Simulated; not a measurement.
# K2ScF6Na, PBE: a self-consistent calculation at fixed positions

Program: an electronic-structure code (development build), plane waves with its own PAW datasets. The cell matches entry 4344485 of the Crystallography Open Database, at 1.042 times its volume per atom.

## Input

Lengths are in Å, energies in eV and positions fractional. Keys for the starting density, mixing and convergence are left out.

```yaml
crystal:
  lattice:
    - [0.0, 4.294929, 4.294929]
    - [4.294929, 0.0, 4.294929]
    - [4.294929, 4.294929, 0.0]
  atoms:
    - { symbol: K, position: [0.25, 0.25, 0.25] }
    - { symbol: K, position: [0.75, 0.75, 0.75] }
    - { symbol: Sc, position: [0.0, 0.0, 0.0] }
    - { symbol: F, position: [0.7658, 0.2342, 0.2342] }
    - { symbol: F, position: [0.2342, 0.7658, 0.2342] }
    - { symbol: F, position: [0.2342, 0.7658, 0.7658] }
    - { symbol: F, position: [0.7658, 0.2342, 0.7658] }
    - { symbol: F, position: [0.2342, 0.2342, 0.7658] }
    - { symbol: F, position: [0.7658, 0.7658, 0.2342] }
    - { symbol: Na, position: [0.5, 0.5, 0.5] }
kpoints:
  mp_grid: { grid: [4, 4, 4], shift: [0.0, 0.0, 0.0] }
magnetization:
  spin_polarized: false
scf:
  occupations: { method: fermi_dirac }
  lower_state_search: "off"
hamiltonian:
  pseudopotentials: { kind: paw }
  xc: pbe
basis:
  ecutwfc: 420
```

## Result

- Free energy: -11564.4240 eV per cell, -1156.4424 eV per atom (its zero depends on the PAW datasets)
- Energy extrapolated to zero smearing: -11564.4240 eV per cell
- Valence electrons: 80
- k-points at the start of the run: 8
- Spin: not polarised

Electrons near each atom are the smooth valence density's integral over a sphere (radii in Å: K 1.40, Sc 1.40, F 0.96, Na 1.40). The spheres may overlap, only waves up to 11 Å⁻¹ are summed, and the values aren't ionic charges.

| Atom | Electrons |
|---|---|
| K 1 | 7.79 |
| K 2 | 7.79 |
| Sc 3 | 10.28 |
| F 4 | 6.72 |
| F 5 | 6.72 |
| F 6 | 6.72 |
| F 7 | 6.72 |
| F 8 | 6.72 |
| F 9 | 6.72 |
| Na 10 | 8.44 |

Long-wave Fourier components of the smooth valence density, as its integral over the cell times exp(-iG·r), in electrons:

| h k l | d, Å | Re | Im |
|---|---|---|---|
| 0 0 1 | 4.959 | 4.54 | 0.00 |
| 0 1 0 | 4.959 | 4.54 | 0.00 |
| 1 0 0 | 4.959 | 4.54 | 0.00 |
| 1 1 1 | 4.959 | 4.54 | 0.00 |
| 0 1 1 | 4.295 | 15.4 | 0.00 |
| 1 0 1 | 4.295 | 15.4 | 0.00 |
| 1 1 0 | 4.295 | 15.4 | 0.00 |
| 0 1 -1 | 3.037 | 12.5 | 0.00 |
| 1 0 -1 | 3.037 | 12.5 | 0.00 |
| 1 1 2 | 3.037 | 12.5 | 0.00 |
| 1 2 1 | 3.037 | 12.5 | 0.00 |
| 1 -1 0 | 3.037 | 12.5 | 0.00 |
| 2 1 1 | 3.037 | 12.5 | 0.00 |
| 0 1 2 | 2.590 | -1.70 | 0.00 |

This state isn't known to be the ground state.
